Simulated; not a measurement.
# LiSn2, r2SCAN: a self-consistent calculation at fixed positions

Program: an electronic-structure code (development build), plane waves with its own PAW datasets. The cell is a known structure type with other elements put in, then strained and with its atoms displaced. It was generated, and needn't be a real material.

## Input

Lengths are in Å, energies in eV and positions fractional. Keys for the starting density, mixing and convergence are left out.

```yaml
crystal:
  lattice:
    - [0.001327, 3.392854, 3.404301]
    - [3.366953, 0.002101, 3.403527]
    - [3.351353, 3.37648, 0.017701]
  atoms:
    - { symbol: Li, position: [0.456078, 0.464172, 0.560402] }
    - { symbol: Sn, position: [0.981424, 0.960849, 0.025999] }
    - { symbol: Sn, position: [0.270371, 0.216845, 0.261134] }
kpoints:
  mp_grid: { grid: [5, 5, 5], shift: [0.5, 0.0, 0.0] }
magnetization:
  spin_polarized: false
scf:
  occupations: { method: fermi_dirac }
  lower_state_search: "off"
hamiltonian:
  pseudopotentials: { kind: paw }
  xc: r2scan
basis:
  ecutwfc: 500
```

## Result

- Free energy: -12282.3746 eV per cell, -4094.1249 eV per atom (its zero depends on the PAW datasets)
- Energy extrapolated to zero smearing: -12282.3322 eV per cell
- Valence electrons: 31
- k-points at the start of the run: 63
- Spin: not polarised

Electrons near each atom are the smooth valence density's integral over a sphere (radii in Å: Li 1.40, Sn 1.40). The spheres may overlap, only waves up to 11 Å⁻¹ are summed, and the values aren't ionic charges.

| Atom | Electrons |
|---|---|
| Li 1 | 2.57 |
| Sn 2 | 12.25 |
| Sn 3 | 12.35 |

Long-wave Fourier components of the smooth valence density, as its integral over the cell times exp(-iG·r), in electrons:

| h k l | d, Å | Re | Im |
|---|---|---|---|
| 1 1 1 | 3.910 | 7.54 | 11.6 |
| 1 0 0 | 3.908 | 6.58 | -9.30 |
| 0 1 0 | 3.907 | 9.60 | -7.75 |
| 0 0 1 | 3.883 | 7.13 | -10.7 |
| 1 1 0 | 3.395 | 1.09 | 3.40 |
| 1 0 1 | 3.384 | 2.04 | 1.14 |
| 0 1 1 | 3.358 | 1.90 | -0.81 |
| 2 1 1 | 2.403 | 14.2 | 1.90 |
| 1 2 1 | 2.394 | 13.7 | 4.76 |
| 0 1 -1 | 2.390 | 13.5 | 5.28 |
| 1 -1 0 | 2.389 | 14.1 | -2.88 |
| 1 0 -1 | 2.382 | 13.9 | 2.40 |
| 1 1 2 | 2.378 | 14.4 | -0.56 |
| 2 2 1 | 2.050 | 3.77 | -3.31 |

This state isn't known to be the ground state.
